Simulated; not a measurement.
# Co2Au4H2, PBE: a self-consistent calculation at fixed positions

Program: an electronic-structure code (development build), plane waves with its own PAW datasets. The cell is a known structure type with other elements put in, then strained and with its atoms displaced. It was generated, and needn't be a real material.

## Input

Lengths are in Å, energies in eV and positions fractional. Keys for the starting density, mixing and convergence are left out.

```yaml
crystal:
  lattice:
    - [1.714623, 2.966638, -0.00011]
    - [-1.707453, 2.962498, 0.003339]
    - [-0.010635, 0.005749, 10.56643]
  atoms:
    - { symbol: Co, position: [0.999817, 0.988142, 0.997826] }
    - { symbol: Co, position: [0.003492, 0.983994, 0.504254] }
    - { symbol: Au, position: [0.362827, 0.292087, 0.11107] }
    - { symbol: Au, position: [0.66128, 0.663187, 0.613615] }
    - { symbol: Au, position: [0.310114, 0.327572, 0.387635] }
    - { symbol: Au, position: [0.688045, 0.641746, 0.883914] }
    - { symbol: H, position: [0.286654, 0.374706, 0.255763] }
    - { symbol: H, position: [0.654873, 0.672755, 0.762521] }
kpoints:
  mp_grid: { grid: [6, 6, 2], shift: [0.5, 0.0, 0.0] }
magnetization:
  spin_polarized: false
scf:
  occupations: { method: fermi_dirac }
  lower_state_search: "off"
hamiltonian:
  pseudopotentials: { kind: paw }
  xc: pbe
basis:
  ecutwfc: 420
```

## Result

- Free energy: -62870.1973 eV per cell, -7858.7747 eV per atom (its zero depends on the PAW datasets)
- Energy extrapolated to zero smearing: -62870.0289 eV per cell
- Valence electrons: 112
- k-points at the start of the run: 36
- Spin: not polarised

Electrons near each atom are the smooth valence density's integral over a sphere (radii in Å: Co 1.39, Au 1.40, H 0.66). The spheres may overlap, only waves up to 11 Å⁻¹ are summed, and the values aren't ionic charges.

| Atom | Electrons |
|---|---|
| Co 1 | 17.72 |
| Co 2 | 17.72 |
| Au 3 | 18.27 |
| Au 4 | 18.29 |
| Au 5 | 18.37 |
| Au 6 | 18.50 |
| H 7 | 1.05 |
| H 8 | 1.24 |

Long-wave Fourier components of the smooth valence density, as its integral over the cell times exp(-iG·r), in electrons:

| h k l | d, Å | Re | Im |
|---|---|---|---|
| 0 0 1 | 10.566 | -0.05 | 1.20 |
| 0 0 2 | 5.283 | 38.2 | -0.11 |
| 0 0 3 | 3.522 | -0.30 | 0.82 |
| 1 0 0 | 2.967 | 2.35 | 0.62 |
| 1 1 0 | 2.965 | -0.33 | -0.17 |
| 0 1 0 | 2.961 | 2.59 | -0.18 |
| 1 0 -1 | 2.857 | 25.2 | 1.33 |
| 1 0 1 | 2.856 | -27.5 | 3.19 |
| 1 1 1 | 2.855 | 26.0 | 3.16 |
| 1 1 -1 | 2.853 | -25.0 | -1.62 |
| 0 1 1 | 2.853 | -25.4 | -4.31 |
| 0 1 -1 | 2.849 | 27.2 | 0.76 |
| 0 0 4 | 2.642 | -14.8 | -1.90 |
| 1 0 -2 | 2.588 | 19.8 | -4.62 |

This state isn't known to be the ground state.
